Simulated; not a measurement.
# Ba2In4Ir2, PBE: a self-consistent calculation at fixed positions

Program: an electronic-structure code (development build), plane waves with its own PAW datasets. The cell is strained, with displaced atoms. It was generated, and needn't be a real material.

## Input

Lengths are in Å, energies in eV and positions fractional. Keys for the starting density, mixing and convergence are left out.

```yaml
crystal:
  lattice:
    - [4.35474, 0.034943, 0.020852]
    - [2.131994, -5.631098, 0.027835]
    - [-0.037913, 0.024376, -7.825511]
  atoms:
    - { symbol: Ba, position: [0.079016, 0.868532, 0.760581] }
    - { symbol: Ba, position: [0.930832, 0.132328, 0.263859] }
    - { symbol: In, position: [0.336576, 0.277758, 0.94875] }
    - { symbol: In, position: [0.58743, 0.713634, 0.459671] }
    - { symbol: In, position: [0.619057, 0.664471, 0.051564] }
    - { symbol: In, position: [0.315647, 0.342688, 0.572201] }
    - { symbol: Ir, position: [0.742546, 0.426146, 0.735542] }
    - { symbol: Ir, position: [0.220827, 0.549105, 0.266054] }
kpoints:
  mp_grid: { grid: [5, 3, 3], shift: [0.0, 0.0, 0.5] }
magnetization:
  spin_polarized: false
scf:
  occupations: { method: fermi_dirac }
  lower_state_search: "off"
hamiltonian:
  pseudopotentials: { kind: paw }
  xc: pbe
basis:
  ecutwfc: 420
```

## Result

- Free energy: -58162.7417 eV per cell, -7270.3427 eV per atom (its zero depends on the PAW datasets)
- Energy extrapolated to zero smearing: -58162.6724 eV per cell
- Valence electrons: 106
- k-points at the start of the run: 23
- Spin: not polarised

Electrons near each atom are the smooth valence density's integral over a sphere (radii in Å: Ba 1.40, In 1.40, Ir 1.40). The spheres may overlap, only waves up to 11 Å⁻¹ are summed, and the values aren't ionic charges.

| Atom | Electrons |
|---|---|
| Ba 1 | 7.49 |
| Ba 2 | 7.46 |
| In 3 | 11.56 |
| In 4 | 11.65 |
| In 5 | 11.57 |
| In 6 | 11.81 |
| Ir 7 | 16.12 |
| Ir 8 | 16.01 |

Long-wave Fourier components of the smooth valence density, as its integral over the cell times exp(-iG·r), in electrons:

| h k l | d, Å | Re | Im |
|---|---|---|---|
| 0 0 1 | 7.825 | -2.84 | 2.22 |
| 0 1 0 | 5.648 | -33.3 | -1.98 |
| 0 1 -1 | 4.593 | -10.2 | -2.35 |
| 0 1 1 | 4.566 | 16.1 | -2.26 |
| 1 0 0 | 4.085 | -12.4 | -5.49 |
| 1 1 0 | 4.041 | 0.51 | -2.88 |
| 0 0 2 | 3.913 | -6.01 | -1.00 |
| 1 0 -1 | 3.631 | 9.92 | 2.96 |
| 1 0 1 | 3.611 | -10.4 | -0.76 |
| 1 1 -1 | 3.607 | -10.5 | -2.67 |
| 1 1 1 | 3.574 | 6.87 | 0.27 |
| 0 1 -2 | 3.226 | 7.20 | -1.34 |
| 0 1 2 | 3.207 | 4.02 | 8.13 |
| 1 -1 0 | 2.871 | 19.3 | 5.46 |

This state isn't known to be the ground state.
